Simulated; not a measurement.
# Sb2Se8Na6, PBE: a self-consistent calculation at fixed positions

Program: an electronic-structure code (development build), plane waves with its own PAW datasets. The cell is a slab in vacuum. It was generated, and needn't be a real material.

## Input

Lengths are in Å, energies in eV and positions fractional. Keys for the starting density, mixing and convergence are left out.

```yaml
crystal:
  lattice:
    - [6.395187, 0.0, 0.0]
    - [-2.095511, 6.173397, 0.0]
    - [0.0, 0.0, 25.90268388]
  atoms:
    - { symbol: Sb, position: [0.588418, 0.580306, 0.45911786] }
    - { symbol: Sb, position: [0.063995, 0.046937, 0.67178769] }
    - { symbol: Se, position: [0.284266, 0.2779, 0.32815132] }
    - { symbol: Se, position: [0.761919, 0.751386, 0.53888736] }
    - { symbol: Se, position: [0.200367, 0.573019, 0.4576638] }
    - { symbol: Se, position: [0.691475, 0.048069, 0.67184868] }
    - { symbol: Se, position: [0.775335, 0.771164, 0.37841568] }
    - { symbol: Se, position: [0.270046, 0.247543, 0.59012605] }
    - { symbol: Se, position: [0.586174, 0.190571, 0.45900407] }
    - { symbol: Se, position: [0.071414, 0.67142, 0.66988514] }
    - { symbol: Na, position: [0.840057, 0.336715, 0.35395326] }
    - { symbol: Na, position: [0.327346, 0.810397, 0.56403033] }
    - { symbol: Na, position: [0.339139, 0.831982, 0.35327197] }
    - { symbol: Na, position: [0.826219, 0.310178, 0.56679044] }
    - { symbol: Na, position: [0.081725, 0.072258, 0.45869764] }
    - { symbol: Na, position: [0.565405, 0.547453, 0.66881932] }
kpoints:
  mp_grid: { grid: [3, 3, 1], shift: [0.0, 0.0, 0.0] }
magnetization:
  spin_polarized: false
scf:
  occupations: { method: fermi_dirac }
  lower_state_search: "off"
hamiltonian:
  pseudopotentials: { kind: paw }
  xc: pbe
efield:
  axis: 3
  dipole_correction: true
  amplitude: -0.224
basis:
  ecutwfc: 420
```

## Result

- Free energy: -65648.9814 eV per cell, -4103.0613 eV per atom (its zero depends on the PAW datasets)
- Energy extrapolated to zero smearing: -65648.8113 eV per cell
- Valence electrons: 212
- k-points at the start of the run: 5
- Spin: not polarised

Electrons near each atom are the smooth valence density's integral over a sphere (radii in Å: Sb 1.40, Se 1.40, Na 1.40). The spheres may overlap, only waves up to 11 Å⁻¹ are summed, and the values aren't ionic charges.

| Atom | Electrons |
|---|---|
| Sb 1 | 13.21 |
| Sb 2 | 13.17 |
| Se 3 | 14.73 |
| Se 4 | 15.03 |
| Se 5 | 15.00 |
| Se 6 | 15.02 |
| Se 7 | 14.96 |
| Se 8 | 14.94 |
| Se 9 | 14.96 |
| Se 10 | 14.98 |
| Na 11 | 8.17 |
| Na 12 | 8.20 |
| Na 13 | 8.16 |
| Na 14 | 8.19 |
| Na 15 | 8.20 |
| Na 16 | 8.17 |

Long-wave Fourier components of the smooth valence density, as its integral over the cell times exp(-iG·r), in electrons:

| h k l | d, Å | Re | Im |
|---|---|---|---|
| 0 0 1 | 25.903 | -155 | 14.9 |
| 0 0 2 | 12.951 | 37.3 | -7.48 |
| 0 0 3 | 8.634 | 41.0 | -16.2 |
| 0 0 4 | 6.476 | -31.7 | 29.2 |
| 0 1 0 | 6.173 | -0.54 | 2.72 |
| 1 0 0 | 6.056 | -1.07 | 1.94 |
| 0 1 1 | 6.005 | 0.01 | 9.77 |
| 0 1 -1 | 6.005 | 11.1 | -19.1 |
| 1 0 1 | 5.897 | 1.38 | 9.57 |
| 1 0 -1 | 5.897 | 10.4 | -18.6 |
| 0 1 2 | 5.573 | -15.1 | -7.75 |
| 0 1 -2 | 5.573 | -13.9 | 22.8 |
| 1 0 2 | 5.486 | -16.4 | -5.81 |
| 1 0 -2 | 5.486 | -12.8 | 23.1 |

This state isn't known to be the ground state.
